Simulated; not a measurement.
# H4Ti2Fe2, PBE: a self-consistent calculation at fixed positions

Program: an electronic-structure code (development build), plane waves with its own PAW datasets. The cell matches entry 1525207 of the Crystallography Open Database, at 1.044 times its volume per atom.

## Input

Lengths are in Å, energies in eV and positions fractional. Keys for the starting density, mixing and convergence are left out.

```yaml
crystal:
  lattice:
    - [4.775766, 0.0, 0.0]
    - [-0.584788, 4.728586, 0.0]
    - [0.0, 0.0, 2.875806]
  atoms:
    - { symbol: H, position: [0.0, 0.0, 0.0] }
    - { symbol: Ti, position: [0.274, 0.231, 0.5] }
    - { symbol: Ti, position: [0.726, 0.769, 0.5] }
    - { symbol: H, position: [0.5, 0.0, 0.0] }
    - { symbol: H, position: [0.0, 0.5, 0.5] }
    - { symbol: H, position: [0.5, 0.5, 0.0] }
    - { symbol: Fe, position: [0.2, 0.736, 0.0] }
    - { symbol: Fe, position: [0.8, 0.264, 0.0] }
kpoints:
  mp_grid: { grid: [4, 4, 6], shift: [0.0, 0.5, 0.5] }
magnetization:
  spin_polarized: false
scf:
  occupations: { method: methfessel_paxton, width: 0.0491 }
  lower_state_search: "off"
hamiltonian:
  pseudopotentials: { kind: paw }
  xc: pbe
basis:
  ecutwfc: 420
```

## Result

- Free energy: -14025.5437 eV per cell, -1753.1930 eV per atom (its zero depends on the PAW datasets)
- Energy extrapolated to zero smearing: -14025.5436 eV per cell
- Valence electrons: 60
- k-points at the start of the run: 24
- Spin: not polarised

Electrons near each atom are the smooth valence density's integral over a sphere (radii in Å: H 0.66, Ti 1.40, Fe 1.40). The spheres may overlap, only waves up to 11 Å⁻¹ are summed, and the values aren't ionic charges.

| Atom | Electrons |
|---|---|
| H 1 | 0.75 |
| Ti 2 | 11.02 |
| Ti 3 | 11.02 |
| H 4 | 0.70 |
| H 5 | 0.68 |
| H 6 | 0.68 |
| Fe 7 | 16.02 |
| Fe 8 | 16.02 |

Long-wave Fourier components of the smooth valence density, as its integral over the cell times exp(-iG·r), in electrons:

| h k l | d, Å | Re | Im |
|---|---|---|---|
| 1 0 0 | 4.740 | 5.71 | 0.00 |
| 0 1 0 | 4.729 | -0.14 | 0.00 |
| 1 -1 0 | 3.574 | -8.55 | 0.00 |
| 1 1 0 | 3.159 | 6.60 | 0.00 |
| 0 0 1 | 2.876 | 9.55 | 0.00 |
| 1 0 1 | 2.459 | 6.96 | 0.00 |
| 1 0 -1 | 2.459 | 6.96 | 0.00 |
| 0 1 1 | 2.457 | -2.14 | 0.00 |
| 0 1 -1 | 2.457 | -2.14 | 0.00 |
| 2 0 0 | 2.370 | -24.9 | 0.00 |
| 0 2 0 | 2.364 | -28.5 | 0.00 |
| 1 -1 1 | 2.240 | -27.7 | 0.00 |
| 1 -1 -1 | 2.240 | -27.7 | 0.00 |
| 2 -1 0 | 2.231 | -13.9 | 0.00 |

This state isn't known to be the ground state.
